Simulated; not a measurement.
# Ni2Br2As2O9, r2SCAN: a self-consistent calculation at fixed positions

Program: an electronic-structure code (development build), plane waves with its own PAW datasets. The cell is a crystal's, with a point defect. It was generated, and needn't be a real material.

## Input

Lengths are in Å, energies in eV and positions fractional. Keys for the starting density, mixing and convergence are left out.

```yaml
crystal:
  lattice:
    - [6.598122, 0.007901, -0.004866]
    - [-2.415399, 6.274815, 0.002537]
    - [-0.490753, -1.863404, 4.783145]
  atoms:
    - { symbol: Ni, position: [0.358647, 0.734982, 0.827803] }
    - { symbol: Ni, position: [0.63254, 0.260212, 0.183367] }
    - { symbol: Br, position: [0.236995, 0.971208, 0.424809] }
    - { symbol: Br, position: [0.763235, 0.028428, 0.601286] }
    - { symbol: As, position: [0.18821, 0.387901, 0.156233] }
    - { symbol: As, position: [0.819842, 0.61536, 0.837226] }
    - { symbol: O, position: [0.497514, 0.044939, 0.779427] }
    - { symbol: O, position: [0.501059, 0.953042, 0.2312] }
    - { symbol: O, position: [0.223607, 0.627031, 0.409366] }
    - { symbol: O, position: [0.774565, 0.367442, 0.588842] }
    - { symbol: O, position: [0.230565, 0.415757, 0.857322] }
    - { symbol: O, position: [0.756423, 0.57723, 0.12524] }
    - { symbol: O, position: [0.909776, 0.194225, 0.082766] }
    - { symbol: O, position: [0.078561, 0.787458, 0.916231] }
    - { symbol: O, position: [0.337687, 0.270098, 0.265566] }
kpoints:
  mp_grid: { grid: [3, 3, 4], shift: [0.5, 0.5, 0.0] }
magnetization:
  spin_polarized: false
scf:
  occupations: { method: fermi_dirac }
  lower_state_search: "off"
hamiltonian:
  pseudopotentials: { kind: paw }
  xc: r2scan
basis:
  ecutwfc: 500
```

## Result

- Free energy: -32103.1265 eV per cell, -2140.2084 eV per atom (its zero depends on the PAW datasets)
- Energy extrapolated to zero smearing: -32102.9790 eV per cell
- Valence electrons: 134
- k-points at the start of the run: 19
- Spin: not polarised

Electrons near each atom are the smooth valence density's integral over a sphere (radii in Å: Ni 1.38, Br 1.40, As 1.40, O 0.95). The spheres may overlap, only waves up to 11 Å⁻¹ are summed, and the values aren't ionic charges.

| Atom | Electrons |
|---|---|
| Ni 1 | 17.51 |
| Ni 2 | 17.64 |
| Br 3 | 5.89 |
| Br 4 | 5.92 |
| As 5 | 17.11 |
| As 6 | 16.51 |
| O 7 | 5.51 |
| O 8 | 5.50 |
| O 9 | 5.81 |
| O 10 | 5.78 |
| O 11 | 5.79 |
| O 12 | 5.76 |
| O 13 | 5.69 |
| O 14 | 5.84 |
| O 15 | 5.84 |

Long-wave Fourier components of the smooth valence density, as its integral over the cell times exp(-iG·r), in electrons:

| h k l | d, Å | Re | Im |
|---|---|---|---|
| 1 0 0 | 5.995 | -11.7 | -5.25 |
| 0 1 0 | 5.850 | -16.1 | -5.41 |
| 1 -1 0 | 5.442 | -28.6 | -2.43 |
| 0 0 1 | 4.783 | 27.4 | -4.49 |
| 0 1 -1 | 4.613 | 25.4 | 1.18 |
| 1 0 -1 | 4.245 | 2.42 | -4.71 |
| 1 -1 1 | 3.847 | -2.03 | -3.81 |
| 1 1 0 | 3.529 | 0.20 | 5.13 |
| 1 1 -1 | 3.491 | -19.8 | -2.48 |
| 1 -1 -1 | 3.383 | 3.52 | 5.27 |
| 1 0 1 | 3.379 | 1.33 | 4.19 |
| 2 -1 0 | 3.263 | 53.0 | -1.85 |
| 1 -2 0 | 3.192 | -11.5 | 5.03 |
| 0 1 1 | 3.180 | -45.3 | 1.52 |

This state isn't known to be the ground state.
